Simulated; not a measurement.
# Mg3IrGe2O8, LDA +U: a self-consistent calculation at fixed positions

Program: an electronic-structure code (development build), plane waves with its own PAW datasets. The cell is a crystal's, with a point defect. It was generated, and needn't be a real material.

## Input

Lengths are in Å, energies in eV and positions fractional. Keys for the starting density, mixing and convergence are left out.

```yaml
crystal:
  lattice:
    - [0.074708, 4.050773, 3.956833]
    - [4.159366, 0.00291, 4.028631]
    - [4.139847, 4.103052, 0.02243]
  atoms:
    - { symbol: Mg, position: [0.008215, 0.011938, 0.990823] }
    - { symbol: Mg, position: [0.486448, 0.977955, 0.020821] }
    - { symbol: Mg, position: [0.000857, 0.9805, 0.530436] }
    - { symbol: Ir, position: [0.015077, 0.529257, 0.981105] }
    - { symbol: Ge, position: [0.649109, 0.641944, 0.558376] }
    - { symbol: Ge, position: [0.378172, 0.332739, 0.40134] }
    - { symbol: O, position: [0.750322, 0.771635, 0.249617] }
    - { symbol: O, position: [0.227172, 0.757564, 0.248035] }
    - { symbol: O, position: [0.773234, 0.727379, 0.779473] }
    - { symbol: O, position: [0.73321, 0.244428, 0.246835] }
    - { symbol: O, position: [0.768441, 0.231449, 0.777025] }
    - { symbol: O, position: [0.246635, 0.236898, 0.788916] }
    - { symbol: O, position: [0.235391, 0.760412, 0.702425] }
    - { symbol: O, position: [0.211333, 0.225141, 0.293627] }
kpoints:
  mp_grid: { grid: [4, 4, 4], shift: [0.5, 0.5, 0.0] }
magnetization:
  spin_polarized: false
scf:
  occupations: { method: cold, width: 0.0448 }
  lower_state_search: "off"
hamiltonian:
  pseudopotentials: { kind: paw }
  xc: lda
  hubbard: { projectors: atomic, sites: [{ species: Ir, l: d, u_eff: 1.62 }] }
basis:
  ecutwfc: 420
```

## Result

- Free energy: -30240.4292 eV per cell, -2160.0307 eV per atom (its zero depends on the PAW datasets)
- Energy extrapolated to zero smearing: -30240.4293 eV per cell
- Valence electrons: 123
- k-points at the start of the run: 32
- Spin: not polarised

Electrons near each atom are the smooth valence density's integral over a sphere (radii in Å: Mg 1.40, Ir 1.40, Ge 1.40, O 0.95). The spheres may overlap, only waves up to 11 Å⁻¹ are summed, and the values aren't ionic charges.

| Atom | Electrons |
|---|---|
| Mg 1 | 10.73 |
| Mg 2 | 10.27 |
| Mg 3 | 11.38 |
| Ir 4 | 17.04 |
| Ge 5 | 15.10 |
| Ge 6 | 14.60 |
| O 7 | 6.17 |
| O 8 | 5.75 |
| O 9 | 5.87 |
| O 10 | 5.85 |
| O 11 | 5.74 |
| O 12 | 5.84 |
| O 13 | 5.97 |
| O 14 | 5.82 |

Eigenvalues of the Hubbard occupation matrices (for one spin):

- Ir 4 5d: 0.61 0.62 0.96 0.97 0.98

Long-wave Fourier components of the smooth valence density, as its integral over the cell times exp(-iG·r), in electrons:

| h k l | d, Å | Re | Im |
|---|---|---|---|
| 1 1 1 | 4.720 | -7.05 | 3.06 |
| 0 1 0 | 4.718 | 1.61 | 2.99 |
| 0 0 1 | 4.686 | 1.94 | -0.30 |
| 1 0 0 | 4.606 | 10.0 | -1.00 |
| 0 1 1 | 4.111 | -2.10 | -0.89 |
| 1 0 1 | 4.075 | 9.21 | 6.45 |
| 1 1 0 | 3.981 | -8.57 | 1.10 |
| 1 1 2 | 2.914 | -19.5 | -12.6 |
| 1 2 1 | 2.894 | -15.6 | -9.39 |
| 1 -1 0 | 2.874 | 15.6 | -5.61 |
| 0 1 -1 | 2.865 | 13.7 | 0.73 |
| 2 1 1 | 2.830 | -21.3 | 7.05 |
| 1 0 -1 | 2.827 | 18.9 | -6.63 |
| 1 2 2 | 2.492 | 30.6 | 0.67 |

This state isn't known to be the ground state.
